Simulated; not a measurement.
# O6F2Be4B2, PBE: a self-consistent calculation at fixed positions

Program: an electronic-structure code (development build), plane waves with its own PAW datasets. The cell is strained, with displaced atoms. It was generated, and needn't be a real material.

## Input

Lengths are in Å, energies in eV and positions fractional. Keys for the starting density, mixing and convergence are left out.

```yaml
crystal:
  lattice:
    - [3.863351, 2.252584, -0.024706]
    - [3.830498, -2.195691, 0.002493]
    - [2.581255, 0.069859, -8.358063]
  atoms:
    - { symbol: O, position: [0.052906, 0.947334, 0.244154] }
    - { symbol: O, position: [0.943468, 0.061613, 0.750828] }
    - { symbol: F, position: [0.495735, 0.992133, 0.002586] }
    - { symbol: F, position: [0.98598, 0.497218, 0.498426] }
    - { symbol: Be, position: [0.432018, 0.93403, 0.181071] }
    - { symbol: Be, position: [0.078437, 0.543059, 0.319394] }
    - { symbol: Be, position: [0.566117, 0.059868, 0.821158] }
    - { symbol: Be, position: [0.939409, 0.427255, 0.685906] }
    - { symbol: B, position: [0.750967, 0.254017, 0.249813] }
    - { symbol: B, position: [0.260583, 0.75749, 0.740022] }
    - { symbol: O, position: [0.562251, 0.760197, 0.74696] }
    - { symbol: O, position: [0.267852, 0.4277, 0.744464] }
    - { symbol: O, position: [0.439286, 0.239603, 0.241615] }
    - { symbol: O, position: [0.74619, 0.565265, 0.252021] }
kpoints:
  mp_grid: { grid: [5, 5, 2], shift: [0.0, 0.0, 0.5] }
magnetization:
  spin_polarized: false
scf:
  occupations: { method: fermi_dirac, width: 0.0616 }
  lower_state_search: "off"
hamiltonian:
  pseudopotentials: { kind: paw }
  xc: pbe
basis:
  ecutwfc: 420
```

## Result

- Free energy: -5722.5501 eV per cell, -408.7536 eV per atom (its zero depends on the PAW datasets)
- Energy extrapolated to zero smearing: -5722.5501 eV per cell
- Valence electrons: 64
- k-points at the start of the run: 25
- Spin: not polarised

Electrons near each atom are the smooth valence density's integral over a sphere (radii in Å: O 0.95, F 0.96, Be 1.31, B 1.15). The spheres may overlap, only waves up to 11 Å⁻¹ are summed, and the values aren't ionic charges.

| Atom | Electrons |
|---|---|
| O 1 | 6.01 |
| O 2 | 6.01 |
| F 3 | 6.86 |
| F 4 | 6.84 |
| Be 5 | 5.37 |
| Be 6 | 4.81 |
| Be 7 | 5.03 |
| Be 8 | 4.76 |
| B 9 | 5.18 |
| B 10 | 5.08 |
| O 11 | 6.00 |
| O 12 | 5.94 |
| O 13 | 5.97 |
| O 14 | 5.98 |

Long-wave Fourier components of the smooth valence density, as the integral over the cell of the density times exp(-iG·r), in electrons:

| h k l | d, Å | Re | Im |
|---|---|---|---|
| 0 0 1 | 8.350 | 0.08 | -0.19 |
| 0 0 2 | 4.175 | -25.0 | -1.58 |
| 1 0 0 | 3.822 | -0.68 | 0.47 |
| 1 1 1 | 3.805 | 0.00 | 0.74 |
| 0 1 0 | 3.787 | 0.97 | -0.41 |
| 1 0 1 | 3.716 | -8.33 | -1.16 |
| 1 1 0 | 3.672 | -8.93 | -1.43 |
| 0 1 1 | 3.651 | 9.25 | 0.20 |
| 1 1 2 | 3.285 | -15.4 | -0.77 |
| 0 1 -1 | 3.277 | 16.7 | 0.04 |
| 1 0 -1 | 3.276 | -16.6 | -0.18 |
| 1 0 2 | 3.085 | -0.31 | 0.85 |
| 1 1 -1 | 3.044 | 0.23 | 0.06 |
| 0 1 2 | 3.029 | -1.07 | 0.20 |

This state isn't known to be the ground state.
